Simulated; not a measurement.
# K2SeI6, a composed functional: a self-consistent calculation at fixed positions

Program: an electronic-structure code (development build), plane waves with its own PAW datasets. The cell is a known structure type with other elements put in, at an estimated volume, with no exact symmetry. It was generated, and needn't be a real material.

## Input

Lengths are in Å, energies in eV and positions fractional. Keys for the starting density, mixing and convergence are left out.

```yaml
crystal:
  lattice:
    - [-0.00508716, 5.62766222, 5.53881079]
    - [5.54790572, -0.03697937, 5.570702]
    - [5.55227428, 5.66392299, -0.04134693]
  atoms:
    - { symbol: K, position: [0.244947, 0.259359, 0.257966] }
    - { symbol: K, position: [0.755478, 0.749908, 0.750687] }
    - { symbol: Se, position: [0.001256, 0.99392, 0.999601] }
    - { symbol: I, position: [0.761384, 0.255605, 0.23423] }
    - { symbol: I, position: [0.243592, 0.753981, 0.244798] }
    - { symbol: I, position: [0.239575, 0.761893, 0.754866] }
    - { symbol: I, position: [0.764964, 0.248039, 0.752839] }
    - { symbol: I, position: [0.243769, 0.249385, 0.756279] }
    - { symbol: I, position: [0.753874, 0.755893, 0.24226] }
kpoints:
  mp_grid: { grid: [3, 3, 3], shift: [0.5, 0.5, 0.5] }
magnetization:
  spin_polarized: false
scf:
  occupations: { method: methfessel_paxton, width: 0.1332 }
  lower_state_search: "off"
hamiltonian:
  pseudopotentials: { kind: paw }
  xc: { exchange: { slater: 0.9, pbe: 0.1 }, correlation: pbe }
basis:
  ecutwfc: 420
```

## Result

- Free energy: -52228.2975 eV per cell, -5803.1442 eV per atom (its zero depends on the PAW datasets)
- Energy extrapolated to zero smearing: -52228.2976 eV per cell
- Valence electrons: 136
- k-points at the start of the run: 14
- Spin: not polarised

Electrons near each atom are the smooth valence density's integral over a sphere (radii in Å: K 1.40, Se 1.40, I 1.40). The spheres may overlap, only waves up to 11 Å⁻¹ are summed, and the values aren't ionic charges.

| Atom | Electrons |
|---|---|
| K 1 | 7.78 |
| K 2 | 7.78 |
| Se 3 | 14.86 |
| I 4 | 15.04 |
| I 5 | 15.03 |
| I 6 | 15.06 |
| I 7 | 15.03 |
| I 8 | 15.03 |
| I 9 | 15.04 |

Long-wave Fourier components of the smooth valence density, as its integral over the cell times exp(-iG·r), in electrons:

| h k l | d, Å | Re | Im |
|---|---|---|---|
| 0 0 1 | 6.494 | 18.1 | 0.12 |
| 0 1 0 | 6.487 | 15.7 | 0.46 |
| 1 0 0 | 6.439 | 19.9 | -0.16 |
| 1 1 1 | 6.431 | 17.6 | 0.32 |
| 1 0 1 | 5.664 | 28.3 | 2.15 |
| 1 1 0 | 5.575 | 28.0 | -1.48 |
| 0 1 1 | 5.553 | 28.1 | 1.67 |
| 0 1 -1 | 3.999 | -0.26 | -0.90 |
| 1 -1 0 | 3.965 | -0.02 | -0.42 |
| 1 1 2 | 3.965 | -0.06 | -0.42 |
| 2 1 1 | 3.948 | 0.06 | 0.14 |
| 1 0 -1 | 3.938 | 0.08 | 0.20 |
| 1 2 1 | 3.931 | -0.22 | 1.49 |
| 1 0 2 | 3.417 | 11.7 | 0.10 |

This state isn't known to be the ground state.
